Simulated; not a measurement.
# La4Cu4Ga11, RPBE: a self-consistent calculation at fixed positions

Program: an electronic-structure code (development build), plane waves with its own PAW datasets. The cell is a crystal's, with a point defect. It was generated, and needn't be a real material.

## Input

Lengths are in Å, energies in eV and positions fractional. Keys for the starting density, mixing and convergence are left out.

```yaml
crystal:
  lattice:
    - [-2.090797, 2.133401, 5.054441]
    - [6.408487, 2.13611, 5.10913]
    - [2.093505, 6.376756, -5.043717]
  atoms:
    - { symbol: La, position: [0.156929, 0.042894, 0.95025] }
    - { symbol: La, position: [0.639379, 0.562476, 0.961896] }
    - { symbol: La, position: [0.629759, 0.0452, 0.413201] }
    - { symbol: La, position: [0.159621, 0.591678, 0.418788] }
    - { symbol: Cu, position: [0.062944, 0.239725, 0.240906], spin: 1.0 }
    - { symbol: Cu, position: [0.487472, 0.764012, 0.220985], spin: 1.0 }
    - { symbol: Cu, position: [0.542366, 0.26571, 0.744845], spin: 1.0 }
    - { symbol: Cu, position: [0.032288, 0.758298, 0.757517], spin: 1.0 }
    - { symbol: Ga, position: [0.197947, 0.154271, 0.600666] }
    - { symbol: Ga, position: [0.596278, 0.723415, 0.585917] }
    - { symbol: Ga, position: [0.6293, 0.181493, 0.049059] }
    - { symbol: Ga, position: [0.173202, 0.735047, 0.047323] }
    - { symbol: Ga, position: [0.630595, 0.42147, 0.301948] }
    - { symbol: Ga, position: [0.158845, 0.944879, 0.339761] }
    - { symbol: Ga, position: [0.202444, 0.402531, 0.824491] }
    - { symbol: Ga, position: [0.644706, 0.919076, 0.808712] }
    - { symbol: Ga, position: [0.719143, 0.369723, 0.626] }
    - { symbol: Ga, position: [0.24109, 0.366189, 0.130888] }
    - { symbol: Ga, position: [0.741547, 0.872809, 0.130147] }
kpoints:
  mp_grid: { grid: [4, 3, 3], shift: [0.5, 0.0, 0.0] }
magnetization:
  spin_polarized: true
scf:
  occupations: { method: fermi_dirac }
hamiltonian:
  pseudopotentials: { kind: paw }
  xc: rpbe
basis:
  ecutwfc: 420
```

## Result

- Free energy: -93238.9745 eV per cell, -4907.3144 eV per atom (its zero depends on the PAW datasets)
- Energy extrapolated to zero smearing: -93238.8329 eV per cell
- Valence electrons: 263
- k-points at the start of the run: 18
- Spin: collinear, with every site's spin moment under 0.01 μB

Electrons near each atom are the smooth valence density's integral over a sphere (radii in Å: La 1.40, Cu 1.40, Ga 1.40). The spheres may overlap, only waves up to 11 Å⁻¹ are summed, and the values aren't ionic charges.

| Atom | Electrons |
|---|---|
| La 1 | 8.34 |
| La 2 | 8.29 |
| La 3 | 8.28 |
| La 4 | 8.25 |
| Cu 5 | 18.82 |
| Cu 6 | 19.09 |
| Cu 7 | 19.10 |
| Cu 8 | 18.62 |
| Ga 9 | 11.94 |
| Ga 10 | 12.04 |
| Ga 11 | 12.24 |
| Ga 12 | 12.66 |
| Ga 13 | 12.12 |
| Ga 14 | 12.17 |
| Ga 15 | 12.15 |
| Ga 16 | 12.21 |
| Ga 17 | 12.41 |
| Ga 18 | 12.54 |
| Ga 19 | 12.39 |

Long-wave Fourier components of the smooth valence density, as its integral over the cell times exp(-iG·r), in electrons:

| h k l | d, Å | Re | Im |
|---|---|---|---|
| 0 1 0 | 7.874 | 5.72 | -5.35 |
| 0 0 1 | 7.839 | 17.0 | -6.56 |
| 0 1 1 | 6.015 | 7.60 | -0.34 |
| 1 1 0 | 5.297 | 0.74 | 5.81 |
| 1 0 -1 | 5.254 | 14.7 | -3.42 |
| 0 1 -1 | 5.187 | -2.45 | 12.0 |
| 1 0 0 | 5.153 | -18.4 | -6.45 |
| 1 1 -1 | 5.065 | 38.8 | 32.7 |
| 0 2 0 | 3.937 | -57.2 | 31.9 |
| 1 1 1 | 3.927 | -48.8 | 20.4 |
| 0 0 2 | 3.920 | -50.6 | -21.7 |
| 1 -1 -1 | 3.901 | -44.5 | 18.8 |
| 1 2 0 | 3.896 | -10.8 | -0.73 |
| 1 0 -2 | 3.854 | -11.1 | -10.8 |

This state isn't known to be the ground state.
